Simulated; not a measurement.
# Hf4Pt4, PBE: a self-consistent calculation at fixed positions

Program: an electronic-structure code (development build), plane waves with its own PAW datasets. The cell is disordered. It was generated, and needn't be a real material.

## Input

Lengths are in Å, energies in eV and positions fractional. Keys for the starting density, mixing and convergence are left out.

```yaml
crystal:
  lattice:
    - [5.532824, -0.065231, -0.054956]
    - [-1.214859, 5.15476, -0.091662]
    - [0.747617, 1.014945, 5.003321]
  atoms:
    - { symbol: Hf, position: [0.608944, 0.122821, 0.125539] }
    - { symbol: Hf, position: [0.005903, 0.57024, 0.84611] }
    - { symbol: Hf, position: [0.501777, 0.617814, 0.967039] }
    - { symbol: Hf, position: [0.187077, 0.250729, 0.414221] }
    - { symbol: Pt, position: [0.199214, 0.152014, 0.926708] }
    - { symbol: Pt, position: [0.597261, 0.682418, 0.444177] }
    - { symbol: Pt, position: [0.1457, 0.774891, 0.289546] }
    - { symbol: Pt, position: [0.701207, 0.145323, 0.608986] }
kpoints:
  mp_grid: { grid: [4, 4, 4], shift: [0.5, 0.0, 0.0] }
magnetization:
  spin_polarized: false
scf:
  occupations: { method: fermi_dirac }
  lower_state_search: "off"
hamiltonian:
  pseudopotentials: { kind: paw }
  xc: pbe
basis:
  ecutwfc: 420
```

## Result

- Free energy: -112979.8725 eV per cell, -14122.4841 eV per atom (its zero depends on the PAW datasets)
- Energy extrapolated to zero smearing: -112979.7798 eV per cell
- Valence electrons: 176
- k-points at the start of the run: 32
- Spin: not polarised

Electrons near each atom are the smooth valence density's integral over a sphere (radii in Å: Hf 1.40, Pt 1.40). The spheres may overlap, only waves up to 11 Å⁻¹ are summed, and the values aren't ionic charges.

| Atom | Electrons |
|---|---|
| Hf 1 | 24.47 |
| Hf 2 | 24.13 |
| Hf 3 | 24.44 |
| Hf 4 | 24.30 |
| Pt 5 | 17.42 |
| Pt 6 | 17.16 |
| Pt 7 | 17.33 |
| Pt 8 | 17.16 |

Long-wave Fourier components of the smooth valence density, as its integral over the cell times exp(-iG·r), in electrons:

| h k l | d, Å | Re | Im |
|---|---|---|---|
| 1 0 0 | 5.289 | -11.8 | -10.3 |
| 0 1 0 | 5.057 | -6.74 | -8.87 |
| 0 0 1 | 5.030 | 15.0 | -7.83 |
| 1 -1 0 | 4.261 | -2.57 | 9.75 |
| 1 0 1 | 4.009 | -21.1 | 13.9 |
| 0 1 1 | 3.939 | -11.4 | -10.5 |
| 1 0 -1 | 3.365 | -1.58 | -14.1 |
| 0 1 -1 | 3.283 | -6.43 | 27.3 |
| 1 -1 -1 | 3.271 | -11.2 | -4.74 |
| 1 1 0 | 3.251 | -14.0 | 1.47 |
| 1 -1 1 | 3.232 | -13.7 | -13.4 |
| 1 1 1 | 3.058 | 9.44 | -3.16 |
| 2 -1 0 | 2.649 | -21.4 | -53.5 |
| 2 0 0 | 2.645 | 9.04 | -57.6 |

This state isn't known to be the ground state.
